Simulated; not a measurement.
# O6Nb2Os2, PBE: a self-consistent calculation at fixed positions

Program: an electronic-structure code (development build), plane waves with its own PAW datasets. The cell is a known structure type with other elements put in, then strained and with its atoms displaced. It was generated, and needn't be a real material.

## Input

Lengths are in Å, energies in eV and positions fractional. Keys for the starting density, mixing and convergence are left out.

```yaml
crystal:
  lattice:
    - [2.379198, -4.640997, -0.033412]
    - [0.033945, 2.939142, -4.301308]
    - [3.236848, 4.671789, 0.01002]
  atoms:
    - { symbol: O, position: [0.518998, 0.785157, 0.648069] }
    - { symbol: O, position: [0.227152, 0.077767, 0.687111] }
    - { symbol: O, position: [0.912901, 0.460046, 0.663002] }
    - { symbol: O, position: [0.480582, 0.212671, 0.344274] }
    - { symbol: O, position: [0.786341, 0.925522, 0.329311] }
    - { symbol: O, position: [0.082545, 0.510441, 0.344692] }
    - { symbol: Nb, position: [0.138031, 0.869319, 0.420693] }
    - { symbol: Nb, position: [0.848508, 0.131486, 0.577659] }
    - { symbol: Os, position: [0.31969, 0.627719, 0.030811] }
    - { symbol: Os, position: [0.634267, 0.345571, 0.956243] }
kpoints:
  mp_grid: { grid: [4, 4, 4], shift: [0.0, 0.0, 0.5] }
magnetization:
  spin_polarized: false
scf:
  occupations: { method: fermi_dirac }
  lower_state_search: "off"
hamiltonian:
  pseudopotentials: { kind: paw }
  xc: pbe
basis:
  ecutwfc: 420
```

## Result

- Free energy: -35268.3996 eV per cell, -3526.8400 eV per atom (its zero depends on the PAW datasets)
- Energy extrapolated to zero smearing: -35268.2566 eV per cell
- Valence electrons: 94
- k-points at the start of the run: 32
- Spin: not polarised

Electrons near each atom are the smooth valence density's integral over a sphere (radii in Å: O 0.95, Nb 1.40, Os 1.40). The spheres may overlap, only waves up to 11 Å⁻¹ are summed, and the values aren't ionic charges.

| Atom | Electrons |
|---|---|
| O 1 | 5.91 |
| O 2 | 5.83 |
| O 3 | 5.85 |
| O 4 | 5.92 |
| O 5 | 5.89 |
| O 6 | 5.79 |
| Nb 7 | 12.86 |
| Nb 8 | 13.22 |
| Os 9 | 14.47 |
| Os 10 | 14.50 |

Long-wave Fourier components of the smooth valence density, as its integral over the cell times exp(-iG·r), in electrons:

| h k l | d, Å | Re | Im |
|---|---|---|---|
| 0 0 1 | 4.774 | -9.17 | 1.13 |
| 1 -1 -1 | 4.317 | -0.21 | -0.41 |
| 0 1 0 | 4.316 | -1.41 | -2.32 |
| 1 0 0 | 4.306 | -1.31 | -1.38 |
| 1 0 -1 | 3.856 | -13.7 | -1.15 |
| 0 1 1 | 3.833 | -16.2 | -1.09 |
| 1 -1 0 | 3.784 | -13.5 | 0.06 |
| 1 -1 -2 | 2.826 | -23.0 | 0.18 |
| 0 1 -1 | 2.805 | -23.1 | -0.44 |
| 1 0 1 | 2.791 | -20.2 | -3.31 |
| 1 1 0 | 2.622 | 15.1 | 3.38 |
| 2 -1 -1 | 2.607 | 14.2 | 3.82 |
| 1 -2 -1 | 2.605 | 15.4 | -0.17 |
| 1 0 -2 | 2.437 | -4.69 | -0.38 |

This state isn't known to be the ground state.
